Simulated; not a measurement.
# Ni4Cl4O4, PBE +U: a self-consistent calculation at fixed positions

Program: an electronic-structure code (development build), plane waves with its own PAW datasets. The cell is a known structure type with other elements put in, at an estimated volume. It was generated, and needn't be a real material.

## Input

Lengths are in Å, energies in eV and positions fractional. Keys for the starting density, mixing and convergence are left out.

```yaml
crystal:
  lattice:
    - [7.56920032, 0.0, 0.0]
    - [0.0, 7.92663585, 0.0]
    - [0.0, 0.0, 3.30601882]
  atoms:
    - { symbol: Ni, position: [0.125, 0.11568, 0.75] }
    - { symbol: Ni, position: [0.625, 0.11568, 0.75] }
    - { symbol: Ni, position: [0.375, 0.88432, 0.25] }
    - { symbol: Ni, position: [0.875, 0.88432, 0.25] }
    - { symbol: Cl, position: [0.125, 0.33003, 0.25] }
    - { symbol: Cl, position: [0.625, 0.33003, 0.25] }
    - { symbol: Cl, position: [0.375, 0.66997, 0.75] }
    - { symbol: Cl, position: [0.875, 0.66997, 0.75] }
    - { symbol: O, position: [0.125, 0.95168, 0.25] }
    - { symbol: O, position: [0.625, 0.95168, 0.25] }
    - { symbol: O, position: [0.375, 0.04832, 0.75] }
    - { symbol: O, position: [0.875, 0.04832, 0.75] }
kpoints:
  mp_grid: { grid: [3, 3, 5], shift: [0.5, 0.5, 0.5] }
magnetization:
  spin_polarized: true
scf:
  occupations: { method: cold, width: 0.0153 }
hamiltonian:
  pseudopotentials: { kind: paw }
  xc: pbe
  hubbard:
    projectors: all-electron-ortho-atomic
    sites: [{ species: Ni, l: d, u_eff: 4.15 }]
basis:
  ecutwfc: 420
```

## Result

- Free energy: -29937.2909 eV per cell, -2494.7742 eV per atom (its zero depends on the PAW datasets)
- Energy extrapolated to zero smearing: -29937.2908 eV per cell
- Valence electrons: 124
- k-points at the start of the run: 12
- Spin: collinear
- Total spin moment of the cell: about 4.0 μB

Electrons near each atom are the smooth valence density's integral over a sphere (radii in Å: Ni 1.38, Cl 1.28, O 0.95). The spheres may overlap, only waves up to 11 Å⁻¹ are summed, and the values aren't ionic charges. The spin moments are the program's own, from other spheres that don't overlap.

| Atom | Electrons | Spin moment, μB |
|---|---|---|
| Ni 1 | 17.69 | 1.27 |
| Ni 2 | 17.69 | 1.27 |
| Ni 3 | 17.69 | 1.27 |
| Ni 4 | 17.69 | 1.27 |
| Cl 5 | 6.14 | -0.08 |
| Cl 6 | 6.14 | -0.08 |
| Cl 7 | 6.14 | -0.08 |
| Cl 8 | 6.14 | -0.08 |
| O 9 | 5.57 | -0.22 |
| O 10 | 5.57 | -0.22 |
| O 11 | 5.57 | -0.22 |
| O 12 | 5.57 | -0.22 |

Long-wave Fourier components of the smooth valence density, as its integral over the cell times exp(-iG·r), in electrons:

| h k l | d, Å | Re | Im |
|---|---|---|---|
| 0 1 0 | 7.927 | 60.6 | 0.00 |
| 0 2 0 | 3.963 | 13.3 | 0.00 |
| 2 1 0 | 3.415 | -46.1 | 0.00 |
| 2 -1 0 | 3.415 | 46.1 | 0.00 |
| 0 1 1 | 3.051 | 28.6 | 0.00 |
| 0 1 -1 | 3.051 | -28.6 | 0.00 |
| 2 2 0 | 2.737 | -31.7 | 0.00 |
| 2 -2 0 | 2.737 | 31.7 | 0.00 |
| 0 3 0 | 2.642 | -7.69 | 0.00 |
| 0 2 1 | 2.539 | 66.6 | 0.00 |
| 0 2 -1 | 2.539 | -66.6 | 0.00 |
| 2 0 1 | 2.490 | 23.4 | 0.00 |
| 2 0 -1 | 2.490 | -23.4 | 0.00 |
| 2 1 1 | 2.375 | 25.7 | 0.00 |

This state isn't known to be the ground state.
